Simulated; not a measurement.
# Se2Na4, HSE06: a self-consistent calculation at fixed positions

Program: an electronic-structure code (development build), plane waves with its own PAW datasets. The cell is strained, with displaced atoms. It was generated, and needn't be a real material.

## Input

Lengths are in Å, energies in eV and positions fractional. Keys for the starting density, mixing and convergence are left out.

```yaml
crystal:
  lattice:
    - [-3.308757, 6.5908, 3.521074]
    - [3.511144, 0.050172, 3.623117]
    - [3.446809, 3.307173, 0.114506]
  atoms:
    - { symbol: Se, position: [0.009408, 0.007486, 0.972774] }
    - { symbol: Se, position: [0.481171, 0.457039, 0.02317] }
    - { symbol: Na, position: [0.150503, 0.394347, 0.331818] }
    - { symbol: Na, position: [0.645854, 0.811131, 0.214535] }
    - { symbol: Na, position: [0.342967, 0.081758, 0.74523] }
    - { symbol: Na, position: [0.859553, 0.655062, 0.769489] }
kpoints:
  mp_grid: { grid: [1, 3, 3], shift: [0, 0, 0] }
magnetization:
  spin_polarized: false
scf:
  occupations: { method: fermi_dirac, width: 0.015 }
hamiltonian:
  pseudopotentials: { kind: paw }
  xc: hse06
total_charge: 1
basis:
  ecutwfc: 420
```

## Result

The hybrid ran on the mesh above. Its free energy and density were then corrected to a 3×4×5 mesh, by adding the change that a PBE run showed between the two meshes.

- Free energy: -16895.2714 eV per cell, -2815.8786 eV per atom (its zero depends on the PAW datasets)
- Valence electrons: 67
- k-points at the start of the run: 5
- Spin: not polarised

Electrons near each atom are the smooth valence density's integral over a sphere (radii in Å: Se 1.40, Na 1.40). The spheres may overlap, only waves up to 11 Å⁻¹ are summed, and the values aren't ionic charges.

| Atom | Electrons |
|---|---|
| Se 1 | 14.93 |
| Se 2 | 14.88 |
| Na 3 | 8.41 |
| Na 4 | 8.22 |
| Na 5 | 8.33 |
| Na 6 | 8.22 |

Long-wave Fourier components of the smooth valence density, as its integral over the cell times exp(-iG·r), in electrons:

| h k l | d, Å | Re | Im |
|---|---|---|---|
| 1 0 0 | 7.782 | 0.60 | -3.37 |
| 0 1 0 | 4.252 | -0.31 | 0.70 |
| 0 1 1 | 4.199 | 3.13 | 9.39 |
| 1 1 1 | 4.042 | 29.1 | 1.93 |
| 1 0 1 | 3.982 | -1.51 | 8.08 |
| 1 -1 0 | 3.962 | 31.0 | -2.79 |
| 2 0 0 | 3.891 | 16.3 | 1.37 |
| 0 0 1 | 3.872 | 23.6 | 1.39 |
| 1 1 0 | 3.537 | -3.83 | 0.78 |
| 1 -1 -1 | 3.425 | -1.20 | -2.72 |
| 2 0 1 | 3.288 | -1.64 | 3.65 |
| 2 1 1 | 3.182 | 2.12 | -16.0 |
| 1 0 -1 | 3.111 | -3.03 | -1.88 |
| 2 -1 0 | 3.084 | -0.27 | 3.92 |

This state isn't known to be the ground state.
